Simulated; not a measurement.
# Co2InGa, a composed functional: a self-consistent calculation at fixed positions

Program: an electronic-structure code (development build), plane waves with its own PAW datasets. The cell is a known structure type with other elements put in, then strained and with its atoms displaced. It was generated, and needn't be a real material.

## Input

Lengths are in Å, energies in eV and positions fractional. Keys for the starting density, mixing and convergence are left out.

```yaml
crystal:
  lattice:
    - [-0.017736, 3.003641, 3.003949]
    - [3.000623, -0.016089, 3.002302]
    - [2.991272, 2.992643, -0.006738]
  atoms:
    - { symbol: Co, position: [0.269905, 0.200397, 0.252497] }
    - { symbol: Co, position: [0.765781, 0.751158, 0.694869] }
    - { symbol: In, position: [0.526775, 0.495547, 0.468182] }
    - { symbol: Ga, position: [0.998127, 0.038973, 0.012303] }
kpoints:
  mp_grid: { grid: [5, 5, 5], shift: [0.5, 0.5, 0.5] }
magnetization:
  spin_polarized: false
scf:
  occupations: { method: fermi_dirac, width: 0.148 }
  lower_state_search: "off"
hamiltonian:
  pseudopotentials: { kind: paw }
  xc: { exchange: r2scan, correlation: pbe }
basis:
  ecutwfc: 500
```

## Result

- Free energy: -19662.3202 eV per cell, -4915.5800 eV per atom (its zero depends on the PAW datasets)
- Energy extrapolated to zero smearing: -19662.2257 eV per cell
- Valence electrons: 60
- k-points at the start of the run: 63
- Spin: not polarised

Electrons near each atom are the smooth valence density's integral over a sphere (radii in Å: Co 1.39, In 1.40, Ga 1.40). The spheres may overlap, only waves up to 11 Å⁻¹ are summed, and the values aren't ionic charges.

| Atom | Electrons |
|---|---|
| Co 1 | 16.88 |
| Co 2 | 16.85 |
| In 3 | 11.89 |
| Ga 4 | 12.37 |

Long-wave Fourier components of the smooth valence density, as its integral over the cell times exp(-iG·r), in electrons:

| h k l | d, Å | Re | Im |
|---|---|---|---|
| 1 0 0 | 3.482 | 1.04 | 1.58 |
| 0 1 0 | 3.480 | 5.28 | -1.95 |
| 0 0 1 | 3.466 | -3.43 | -3.26 |
| 1 1 1 | 3.455 | 1.75 | -3.30 |
| 1 1 0 | 3.006 | -8.71 | -4.21 |
| 1 0 1 | 3.006 | -8.19 | -1.70 |
| 0 1 1 | 3.005 | -8.06 | -9.16 |
| 1 -1 0 | 2.135 | 31.4 | -4.37 |
| 1 0 -1 | 2.128 | 31.2 | -6.67 |
| 0 1 -1 | 2.128 | 31.2 | -2.34 |
| 2 1 1 | 2.124 | 32.1 | -0.81 |
| 1 2 1 | 2.122 | 30.0 | 3.63 |
| 1 1 2 | 2.116 | 29.9 | 5.70 |
| 1 -1 -1 | 1.818 | 2.11 | 3.78 |

This state isn't known to be the ground state.
